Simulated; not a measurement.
# Fe2K2S4, r2SCAN: a self-consistent calculation at fixed positions

Program: an electronic-structure code (development build), plane waves with its own PAW datasets. The cell is a slab in vacuum. It was generated, and needn't be a real material.

## Input

Lengths are in Å, energies in eV and positions fractional. Keys for the starting density, mixing and convergence are left out.

```yaml
crystal:
  lattice:
    - [5.358844, 0.0, 0.0]
    - [1.343933, -6.470725, 0.0]
    - [0.0, 0.0, 21.03043433]
  atoms:
    - { symbol: Fe, position: [0.945992, 0.267586, 0.50249978] }
    - { symbol: Fe, position: [0.474537, 0.226768, 0.50118706] }
    - { symbol: K, position: [0.08059, 0.751348, 0.59582385] }
    - { symbol: K, position: [0.290916, 0.786834, 0.40417615] }
    - { symbol: S, position: [0.175066, 0.214916, 0.58070662] }
    - { symbol: S, position: [0.777391, 0.981597, 0.48523842] }
    - { symbol: S, position: [0.198005, 0.339618, 0.42133636] }
    - { symbol: S, position: [0.64295, 0.530229, 0.52741855] }
kpoints:
  mp_grid: { grid: [4, 3, 1], shift: [0.0, 0.5, 0.0] }
magnetization:
  spin_polarized: false
scf:
  occupations: { method: methfessel_paxton, width: 0.019 }
  lower_state_search: "off"
hamiltonian:
  pseudopotentials: { kind: paw }
  xc: r2scan
efield:
  axis: 3
  dipole_correction: true
basis:
  ecutwfc: 500
```

## Result

- Free energy: -15683.6518 eV per cell, -1960.4565 eV per atom (its zero depends on the PAW datasets)
- Energy extrapolated to zero smearing: -15683.6521 eV per cell
- Valence electrons: 74
- k-points at the start of the run: 7
- Spin: not polarised

Electrons near each atom are the smooth valence density's integral over a sphere (radii in Å: Fe 1.40, K 1.40, S 1.32). The spheres may overlap, only waves up to 11 Å⁻¹ are summed, and the values aren't ionic charges.

| Atom | Electrons |
|---|---|
| Fe 1 | 16.21 |
| Fe 2 | 15.95 |
| K 3 | 7.81 |
| K 4 | 7.80 |
| S 5 | 5.45 |
| S 6 | 5.44 |
| S 7 | 5.32 |
| S 8 | 5.30 |

Long-wave Fourier components of the smooth valence density, as its integral over the cell times exp(-iG·r), in electrons:

| h k l | d, Å | Re | Im |
|---|---|---|---|
| 0 0 1 | 21.030 | -68.5 | 0.91 |
| 0 0 2 | 10.515 | 54.2 | -1.67 |
| 0 0 3 | 7.010 | -36.5 | 2.19 |
| 0 1 0 | 6.471 | 0.65 | -22.2 |
| 0 1 1 | 6.185 | -0.15 | 23.0 |
| 0 1 -1 | 6.185 | -1.04 | 23.8 |
| 0 1 2 | 5.511 | -0.32 | -25.3 |
| 0 1 -2 | 5.511 | 1.29 | -27.2 |
| 0 0 4 | 5.258 | 21.5 | -2.46 |
| 1 0 0 | 5.247 | 5.21 | -8.12 |
| 1 0 1 | 5.091 | -6.23 | 9.52 |
| 1 0 -1 | 5.091 | -1.74 | 1.04 |
| 0 1 3 | 4.755 | 0.63 | 27.8 |
| 0 1 -3 | 4.755 | -1.46 | 30.9 |

This state isn't known to be the ground state.
